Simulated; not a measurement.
# K6B2P4, r2SCAN: a self-consistent calculation at fixed positions

Program: an electronic-structure code (development build), plane waves with its own PAW datasets. The cell is strained, with displaced atoms. It was generated, and needn't be a real material.

## Input

Lengths are in Å, energies in eV and positions fractional. Keys for the starting density, mixing and convergence are left out.

```yaml
crystal:
  lattice:
    - [4.611254, 4.536049, -0.032125]
    - [4.490067, -4.408485, 0.075553]
    - [3.098859, 0.145861, -8.449398]
  atoms:
    - { symbol: K, position: [0.121644, 0.2592, 0.531335] }
    - { symbol: K, position: [0.758799, 0.831015, 0.973693] }
    - { symbol: K, position: [0.836828, 0.751797, 0.468767] }
    - { symbol: K, position: [0.24728, 0.133919, 0.005265] }
    - { symbol: B, position: [0.727148, 0.271598, 0.737662] }
    - { symbol: B, position: [0.29077, 0.707153, 0.249012] }
    - { symbol: K, position: [0.326484, 0.671083, 0.756716] }
    - { symbol: K, position: [0.682737, 0.323824, 0.225341] }
    - { symbol: P, position: [0.578298, 0.143521, 0.649304] }
    - { symbol: P, position: [0.841906, 0.378353, 0.854254] }
    - { symbol: P, position: [0.422946, 0.857902, 0.339585] }
    - { symbol: P, position: [0.128296, 0.603337, 0.154897] }
kpoints:
  mp_grid: { grid: [3, 3, 2], shift: [0.0, 0.0, 0.5] }
magnetization:
  spin_polarized: false
scf:
  occupations: { method: fermi_dirac, width: 0.0372 }
  lower_state_search: "off"
hamiltonian:
  pseudopotentials: { kind: paw }
  xc: r2scan
basis:
  ecutwfc: 500
```

## Result

- Free energy: -12610.5573 eV per cell, -1050.8798 eV per atom (its zero depends on the PAW datasets)
- Energy extrapolated to zero smearing: -12610.5573 eV per cell
- Valence electrons: 80
- k-points at the start of the run: 9
- Spin: not polarised

Electrons near each atom are the smooth valence density's integral over a sphere (radii in Å: K 1.40, B 1.15, P 1.39). The spheres may overlap, only waves up to 11 Å⁻¹ are summed, and the values aren't ionic charges.

| Atom | Electrons |
|---|---|
| K 1 | 7.85 |
| K 2 | 7.84 |
| K 3 | 7.84 |
| K 4 | 7.84 |
| B 5 | 3.33 |
| B 6 | 3.19 |
| K 7 | 7.83 |
| K 8 | 7.84 |
| P 9 | 4.80 |
| P 10 | 4.85 |
| P 11 | 4.74 |
| P 12 | 4.78 |

Long-wave Fourier components of the smooth valence density, as the integral over the cell of the density times exp(-iG·r), in electrons:

| h k l | d, Å | Re | Im |
|---|---|---|---|
| 0 0 1 | 8.462 | 1.81 | 0.78 |
| 1 0 0 | 6.237 | 0.01 | 1.99 |
| 0 1 0 | 6.129 | -0.82 | 0.38 |
| 1 0 1 | 5.807 | -1.21 | -0.65 |
| 0 1 1 | 5.603 | 4.62 | 0.76 |
| 0 1 -1 | 4.503 | -0.02 | -0.39 |
| 1 0 -1 | 4.486 | -3.69 | -0.25 |
| 1 1 1 | 4.480 | 2.28 | -0.02 |
| 1 -1 0 | 4.470 | -3.67 | 0.84 |
| 1 1 0 | 4.279 | -4.56 | -1.97 |
| 0 0 2 | 4.231 | 3.52 | -0.13 |
| 1 0 2 | 4.031 | 8.87 | 0.94 |
| 1 -1 1 | 3.993 | -7.74 | -2.53 |
| 0 1 2 | 3.922 | 3.24 | 1.53 |

This state isn't known to be the ground state.
